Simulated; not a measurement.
# F6ZnPd, PBE: a self-consistent calculation at fixed positions

Program: an electronic-structure code (development build), plane waves with its own PAW datasets. The cell is a known structure type with other elements put in, at an estimated volume. It was generated, and needn't be a real material.

## Input

Lengths are in Å, energies in eV and positions fractional. Keys for the starting density, mixing and convergence are left out.

```yaml
crystal:
  lattice:
    - [2.474979, 4.286784, 0.0]
    - [-2.474979, 4.286784, 0.0]
    - [0.0, -2.857856, 4.466225]
  atoms:
    - { symbol: F, position: [0.244, 0.624, 0.775] }
    - { symbol: F, position: [0.907, 0.244, 0.775] }
    - { symbol: F, position: [0.624, 0.907, 0.775] }
    - { symbol: F, position: [0.756, 0.376, 0.225] }
    - { symbol: F, position: [0.093, 0.756, 0.225] }
    - { symbol: F, position: [0.376, 0.093, 0.225] }
    - { symbol: Zn, position: [0.5, 0.5, 0.5] }
    - { symbol: Pd, position: [0.0, 0.0, 0.0] }
kpoints:
  mp_grid: { grid: [5, 5, 4], shift: [0.0, 0.0, 0.5] }
magnetization:
  spin_polarized: false
scf:
  occupations: { method: fermi_dirac }
  lower_state_search: "off"
hamiltonian:
  pseudopotentials: { kind: paw }
  xc: pbe
basis:
  ecutwfc: 420
```

## Result

- Free energy: -15137.9380 eV per cell, -1892.2422 eV per atom (its zero depends on the PAW datasets)
- Energy extrapolated to zero smearing: -15137.9380 eV per cell
- Valence electrons: 72
- k-points at the start of the run: 50
- Spin: not polarised

Electrons near each atom are the smooth valence density's integral over a sphere (radii in Å: F 0.96, Zn 1.40, Pd 1.40). The spheres may overlap, only waves up to 11 Å⁻¹ are summed, and the values aren't ionic charges.

| Atom | Electrons |
|---|---|
| F 1 | 6.76 |
| F 2 | 6.76 |
| F 3 | 6.76 |
| F 4 | 6.76 |
| F 5 | 6.76 |
| F 6 | 6.76 |
| Zn 7 | 11.36 |
| Pd 8 | 19.00 |

Long-wave Fourier components of the smooth valence density, as its integral over the cell times exp(-iG·r), in electrons:

| h k l | d, Å | Re | Im |
|---|---|---|---|
| 0 0 1 | 4.466 | 10.3 | 0.00 |
| 0 1 0 | 4.083 | 6.09 | 0.00 |
| 1 0 0 | 4.083 | 6.09 | 0.00 |
| 1 1 -1 | 4.083 | 6.09 | 0.00 |
| 0 1 -1 | 3.611 | 25.0 | 0.00 |
| 1 0 -1 | 3.611 | 25.0 | 0.00 |
| 1 1 0 | 3.611 | 25.0 | 0.00 |
| 0 1 1 | 2.639 | 15.6 | 0.00 |
| 1 0 1 | 2.639 | 15.6 | 0.00 |
| 1 1 -2 | 2.639 | 15.6 | 0.00 |
| 1 2 -1 | 2.475 | 3.11 | 0.00 |
| 2 1 -1 | 2.475 | 3.11 | 0.00 |
| 1 -1 0 | 2.475 | 3.11 | 0.00 |
| 0 1 -2 | 2.272 | 0.88 | 0.00 |

This state isn't known to be the ground state.
